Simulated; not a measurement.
# Sn2S2O2, PBEsol: a self-consistent calculation at fixed positions

Program: an electronic-structure code (development build), plane waves with its own PAW datasets. The cell is a known structure type with other elements put in, at an estimated volume. It was generated, and needn't be a real material.

## Input

Lengths are in Å, energies in eV and positions fractional. Keys for the starting density, mixing and convergence are left out.

```yaml
crystal:
  lattice:
    - [3.849449, 0.0, 0.0]
    - [0.0, 3.849449, 0.0]
    - [0.0, 0.0, 6.720062]
  atoms:
    - { symbol: Sn, position: [0.25, 0.25, 0.20055] }
    - { symbol: Sn, position: [0.75, 0.75, 0.79945] }
    - { symbol: S, position: [0.25, 0.25, 0.635] }
    - { symbol: S, position: [0.75, 0.75, 0.365] }
    - { symbol: O, position: [0.75, 0.25, 0.0] }
    - { symbol: O, position: [0.25, 0.75, 0.0] }
kpoints:
  mp_grid: { grid: [5, 5, 3], shift: [0.5, 0.5, 0.0] }
magnetization:
  spin_polarized: false
scf:
  occupations: { method: fermi_dirac, width: 0.0119 }
  lower_state_search: "off"
hamiltonian:
  pseudopotentials: { kind: paw }
  xc: pbesol
basis:
  ecutwfc: 420
```

## Result

- Free energy: -14789.0885 eV per cell, -2464.8481 eV per atom (its zero depends on the PAW datasets)
- Energy extrapolated to zero smearing: -14789.0865 eV per cell
- Valence electrons: 52
- k-points at the start of the run: 12
- Spin: not polarised

Electrons near each atom are the smooth valence density's integral over a sphere (radii in Å: Sn 1.40, S 1.32, O 0.95). The spheres may overlap, only waves up to 11 Å⁻¹ are summed, and the values aren't ionic charges.

| Atom | Electrons |
|---|---|
| Sn 1 | 11.93 |
| Sn 2 | 11.93 |
| S 3 | 5.10 |
| S 4 | 5.10 |
| O 5 | 5.53 |
| O 6 | 5.53 |

Long-wave Fourier components of the smooth valence density, as its integral over the cell times exp(-iG·r), in electrons:

| h k l | d, Å | Re | Im |
|---|---|---|---|
| 0 0 1 | 6.720 | 12.1 | 0.00 |
| 0 0 2 | 3.360 | -5.59 | 0.00 |
| 0 1 1 | 3.340 | -12.1 | 0.00 |
| 0 1 -1 | 3.340 | 12.1 | 0.00 |
| 1 0 1 | 3.340 | -12.1 | 0.00 |
| 1 0 -1 | 3.340 | 12.1 | 0.00 |
| 1 1 0 | 2.722 | -10.7 | 0.00 |
| 1 -1 0 | 2.722 | 10.7 | 0.00 |
| 0 1 2 | 2.531 | -11.6 | 0.00 |
| 0 1 -2 | 2.531 | 11.6 | 0.00 |
| 1 0 2 | 2.531 | -11.6 | 0.00 |
| 1 0 -2 | 2.531 | 11.6 | 0.00 |
| 1 1 1 | 2.523 | 5.97 | 0.00 |
| 1 1 -1 | 2.523 | 5.97 | 0.00 |

This state isn't known to be the ground state.
